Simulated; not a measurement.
# Be2Cl2, a composed functional: a self-consistent calculation at fixed positions

Program: an electronic-structure code (development build), plane waves with its own PAW datasets. The cell is a known structure type with other elements put in, at an estimated volume. It was generated, and needn't be a real material.

## Input

Lengths are in Å, energies in eV and positions fractional. Keys for the starting density, mixing and convergence are left out.

```yaml
crystal:
  lattice:
    - [3.331059, 0.0, 0.0]
    - [0.0, 3.331059, 0.0]
    - [0.0, 0.0, 5.934666]
  atoms:
    - { symbol: Be, position: [0.0, 0.5, 0.146] }
    - { symbol: Be, position: [0.5, 0.0, 0.854] }
    - { symbol: Cl, position: [0.0, 0.5, 0.695] }
    - { symbol: Cl, position: [0.5, 0.0, 0.305] }
kpoints:
  mp_grid: { grid: [5, 5, 3], shift: [0.0, 0.0, 0.0] }
magnetization:
  spin_polarized: false
scf:
  occupations: { method: fermi_dirac }
  lower_state_search: "off"
hamiltonian:
  pseudopotentials: { kind: paw }
  xc:
    exchange: { pbe: { weight: 1.0, kappa: 0.861, mu: 0.2589 } }
    correlation: lda
basis:
  ecutwfc: 420
```

## Result

- Free energy: -2404.8167 eV per cell, -601.2042 eV per atom (its zero depends on the PAW datasets)
- Energy extrapolated to zero smearing: -2404.7861 eV per cell
- Valence electrons: 18
- k-points at the start of the run: 12
- Spin: not polarised

Electrons near each atom are the smooth valence density's integral over a sphere (radii in Å: Be 1.31, Cl 1.28). The spheres may overlap, only waves up to 11 Å⁻¹ are summed, and the values aren't ionic charges.

| Atom | Electrons |
|---|---|
| Be 1 | 1.27 |
| Be 2 | 1.27 |
| Cl 3 | 6.25 |
| Cl 4 | 6.25 |

Long-wave Fourier components of the smooth valence density, as its integral over the cell times exp(-iG·r), in electrons:

| h k l | d, Å | Re | Im |
|---|---|---|---|
| 0 0 1 | 5.935 | -2.30 | 0.00 |
| 0 0 2 | 2.967 | -5.35 | 0.00 |
| 0 1 1 | 2.905 | 0.00 | -5.82 |
| 0 1 -1 | 2.905 | 0.00 | 5.82 |
| 1 0 1 | 2.905 | 0.00 | 5.82 |
| 1 0 -1 | 2.905 | 0.00 | -5.82 |
| 1 1 0 | 2.355 | -4.82 | 0.00 |
| 1 -1 0 | 2.355 | -4.82 | 0.00 |
| 0 1 2 | 2.216 | 0.00 | 2.61 |
| 0 1 -2 | 2.216 | 0.00 | -2.61 |
| 1 0 2 | 2.216 | 0.00 | -2.61 |
| 1 0 -2 | 2.216 | 0.00 | 2.61 |
| 1 1 1 | 2.189 | 1.16 | 0.00 |
| 1 1 -1 | 2.189 | 1.16 | 0.00 |

This state isn't known to be the ground state.
